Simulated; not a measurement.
# LuO4Bi2Cl, a composed functional: a self-consistent calculation at fixed positions

Program: an electronic-structure code (development build), plane waves with its own PAW datasets. The cell is a known structure type with other elements put in, at an estimated volume. It was generated, and needn't be a real material.

## Input

Lengths are in Å, energies in eV and positions fractional. Keys for the starting density, mixing and convergence are left out.

```yaml
crystal:
  lattice:
    - [3.816275, 0.0, 0.0]
    - [0.0, 3.816275, 0.0]
    - [0.0, 0.0, 8.819169]
  atoms:
    - { symbol: Lu, position: [0.0, 0.0, 0.0] }
    - { symbol: O, position: [0.5, 0.0, 0.848] }
    - { symbol: O, position: [0.0, 0.5, 0.848] }
    - { symbol: O, position: [0.5, 0.0, 0.152] }
    - { symbol: O, position: [0.0, 0.5, 0.152] }
    - { symbol: Bi, position: [0.5, 0.5, 0.7196] }
    - { symbol: Bi, position: [0.5, 0.5, 0.2804] }
    - { symbol: Cl, position: [0.0, 0.0, 0.5] }
kpoints:
  mp_grid: { grid: [3, 3, 1], shift: [0, 0, 0] }
magnetization:
  spin_polarized: false
scf:
  occupations: { method: fermi_dirac }
hamiltonian:
  pseudopotentials: { kind: paw }
  xc:
    exchange: pbe
    correlation: pbe
    exx: { coeff: 0.274, omega: 0.138 }
basis:
  ecutwfc: 420
```

## Result

The hybrid ran on the mesh above. Its free energy and density were then corrected to a 5×5×2 mesh, by adding the change that a PBE run showed between the two meshes.

- Free energy: -42888.6212 eV per cell, -5361.0776 eV per atom (its zero depends on the PAW datasets)
- Valence electrons: 86
- k-points at the start of the run: 3
- Spin: not polarised

Electrons near each atom are the smooth valence density's integral over a sphere (radii in Å: Lu 1.40, O 0.95, Bi 1.40, Cl 1.28). The spheres may overlap, only waves up to 11 Å⁻¹ are summed, and the values aren't ionic charges.

| Atom | Electrons |
|---|---|
| Lu 1 | 22.93 |
| O 2 | 5.76 |
| O 3 | 5.76 |
| O 4 | 5.76 |
| O 5 | 5.76 |
| Bi 6 | 12.72 |
| Bi 7 | 12.72 |
| Cl 8 | 6.22 |

Long-wave Fourier components of the smooth valence density, as its integral over the cell times exp(-iG·r), in electrons:

| h k l | d, Å | Re | Im |
|---|---|---|---|
| 0 0 1 | 8.819 | 25.4 | 0.00 |
| 0 0 2 | 4.410 | -1.23 | 0.00 |
| 0 1 0 | 3.816 | 4.77 | 0.00 |
| 1 0 0 | 3.816 | 4.77 | 0.00 |
| 0 1 1 | 3.502 | 18.0 | 0.00 |
| 0 1 -1 | 3.502 | 18.0 | 0.00 |
| 1 0 1 | 3.502 | 18.0 | 0.00 |
| 1 0 -1 | 3.502 | 18.0 | 0.00 |
| 0 0 3 | 2.940 | 4.64 | 0.00 |
| 0 1 2 | 2.886 | 34.1 | 0.00 |
| 0 1 -2 | 2.886 | 34.1 | 0.00 |
| 1 0 2 | 2.886 | 34.1 | 0.00 |
| 1 0 -2 | 2.886 | 34.1 | 0.00 |
| 1 1 0 | 2.699 | 16.1 | 0.00 |

This state isn't known to be the ground state.
